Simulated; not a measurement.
# Nd2Co2SiC, PBE: a self-consistent calculation at fixed positions

Program: an electronic-structure code (development build), plane waves with its own PAW datasets. The cell is strained, with displaced atoms. It was generated, and needn't be a real material.

## Input

Lengths are in Å, energies in eV and positions fractional. Keys for the starting density, mixing and convergence are left out.

```yaml
crystal:
  lattice:
    - [-2.03231, 3.112376, 4.546766]
    - [4.063758, -0.000281, -0.000193]
    - [2.03188, 3.112795, -4.547246]
  atoms:
    - { symbol: Nd, position: [0.30215, 0.800392, 0.688604] }
    - { symbol: Nd, position: [0.676435, 0.190384, 0.292905] }
    - { symbol: Co, position: [0.787572, 0.487885, 0.783533] }
    - { symbol: Co, position: [0.19891, 0.490075, 0.215195] }
    - { symbol: Si, position: [0.956581, 0.006172, 0.973781] }
    - { symbol: C, position: [0.489626, 0.509235, 0.501764] }
kpoints:
  mp_grid: { grid: [4, 5, 4], shift: [0.5, 0.5, 0.5] }
magnetization:
  spin_polarized: false
scf:
  occupations: { method: fermi_dirac }
  lower_state_search: "off"
hamiltonian:
  pseudopotentials: { kind: paw }
  xc: pbe
basis:
  ecutwfc: 420
```

## Result

- Free energy: -25800.2647 eV per cell, -4300.0441 eV per atom (its zero depends on the PAW datasets)
- Energy extrapolated to zero smearing: -25799.6278 eV per cell
- Valence electrons: 70
- k-points at the start of the run: 40
- Spin: not polarised

Electrons near each atom are the smooth valence density's integral over a sphere (radii in Å: Nd 1.40, Co 1.39, Si 1.40, C 1.06). The spheres may overlap, only waves up to 11 Å⁻¹ are summed, and the values aren't ionic charges.

| Atom | Electrons |
|---|---|
| Nd 1 | 11.51 |
| Nd 2 | 11.50 |
| Co 3 | 17.20 |
| Co 4 | 17.00 |
| Si 5 | 3.40 |
| C 6 | 3.90 |

Long-wave Fourier components of the smooth valence density, as its integral over the cell times exp(-iG·r), in electrons:

| h k l | d, Å | Re | Im |
|---|---|---|---|
| 0 0 1 | 5.137 | -0.98 | 0.12 |
| 1 0 0 | 5.136 | -0.46 | 0.33 |
| 1 0 -1 | 4.547 | 20.7 | 1.52 |
| 1 -1 -1 | 3.710 | -22.7 | 0.64 |
| 0 1 0 | 3.710 | -23.2 | -1.66 |
| 1 -1 0 | 3.403 | -18.6 | 0.44 |
| 0 1 1 | 3.403 | -16.4 | -1.73 |
| 1 0 1 | 3.113 | -5.54 | 1.35 |
| 1 0 -2 | 2.725 | 12.2 | -0.58 |
| 2 0 -1 | 2.725 | 16.9 | 1.39 |
| 0 1 -1 | 2.724 | 6.60 | -0.86 |
| 2 -1 -1 | 2.724 | 2.81 | 1.04 |
| 1 -1 -2 | 2.724 | 8.17 | -0.24 |
| 1 1 0 | 2.724 | 4.95 | 0.27 |

This state isn't known to be the ground state.
